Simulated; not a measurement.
# BF6Pt, PBE: a self-consistent calculation at fixed positions

Program: an electronic-structure code (development build), plane waves with its own PAW datasets. The cell is a known structure type with other elements put in, at an estimated volume. It was generated, and needn't be a real material.

## Input

Lengths are in Å, energies in eV and positions fractional. Keys for the starting density, mixing and convergence are left out.

```yaml
crystal:
  lattice:
    - [4.902595, 0.0, 0.0]
    - [-2.451297, 4.245776, 0.0]
    - [-2.451297, 1.415259, 4.534651]
  atoms:
    - { symbol: B, position: [0.5, 0.5, 0.5] }
    - { symbol: F, position: [0.242, 0.118, 0.751] }
    - { symbol: F, position: [0.882, 0.373, 0.751] }
    - { symbol: F, position: [0.627, 0.758, 0.751] }
    - { symbol: F, position: [0.758, 0.882, 0.249] }
    - { symbol: F, position: [0.118, 0.627, 0.249] }
    - { symbol: F, position: [0.373, 0.242, 0.249] }
    - { symbol: Pt, position: [0.0, 0.0, 0.0] }
kpoints:
  mp_grid: { grid: [5, 5, 4], shift: [0.0, 0.0, 0.5] }
magnetization:
  spin_polarized: false
scf:
  occupations: { method: fermi_dirac, width: 0.0476 }
  lower_state_search: "off"
hamiltonian:
  pseudopotentials: { kind: paw }
  xc: pbe
basis:
  ecutwfc: 420
```

## Result

- Free energy: -17520.3762 eV per cell, -2190.0470 eV per atom (its zero depends on the PAW datasets)
- Energy extrapolated to zero smearing: -17520.3645 eV per cell
- Valence electrons: 63
- k-points at the start of the run: 50
- Spin: not polarised

Electrons near each atom are the smooth valence density's integral over a sphere (radii in Å: B 1.15, F 0.96, Pt 1.40). The spheres may overlap, only waves up to 11 Å⁻¹ are summed, and the values aren't ionic charges.

| Atom | Electrons |
|---|---|
| B 1 | 2.00 |
| F 2 | 6.73 |
| F 3 | 6.73 |
| F 4 | 6.73 |
| F 5 | 6.73 |
| F 6 | 6.73 |
| F 7 | 6.73 |
| Pt 8 | 18.08 |

Long-wave Fourier components of the smooth valence density, as its integral over the cell times exp(-iG·r), in electrons:

| h k l | d, Å | Re | Im |
|---|---|---|---|
| 0 0 1 | 4.535 | 12.3 | 0.00 |
| 0 1 0 | 4.053 | 12.6 | 0.00 |
| 1 0 0 | 4.053 | 12.6 | 0.00 |
| 1 -1 -1 | 4.053 | 12.6 | 0.00 |
| 0 1 1 | 3.602 | 18.0 | 0.00 |
| 1 0 -1 | 3.602 | 18.0 | 0.00 |
| 1 -1 0 | 3.602 | 18.0 | 0.00 |
| 1 0 1 | 2.654 | 6.20 | 0.00 |
| 1 -1 -2 | 2.654 | 6.20 | 0.00 |
| 0 1 -1 | 2.654 | 6.20 | 0.00 |
| 2 -1 -1 | 2.451 | -4.24 | 0.00 |
| 1 1 0 | 2.451 | -4.24 | 0.00 |
| 1 -2 -1 | 2.451 | -4.24 | 0.00 |
| 0 1 2 | 2.291 | 6.68 | 0.00 |

This state isn't known to be the ground state.
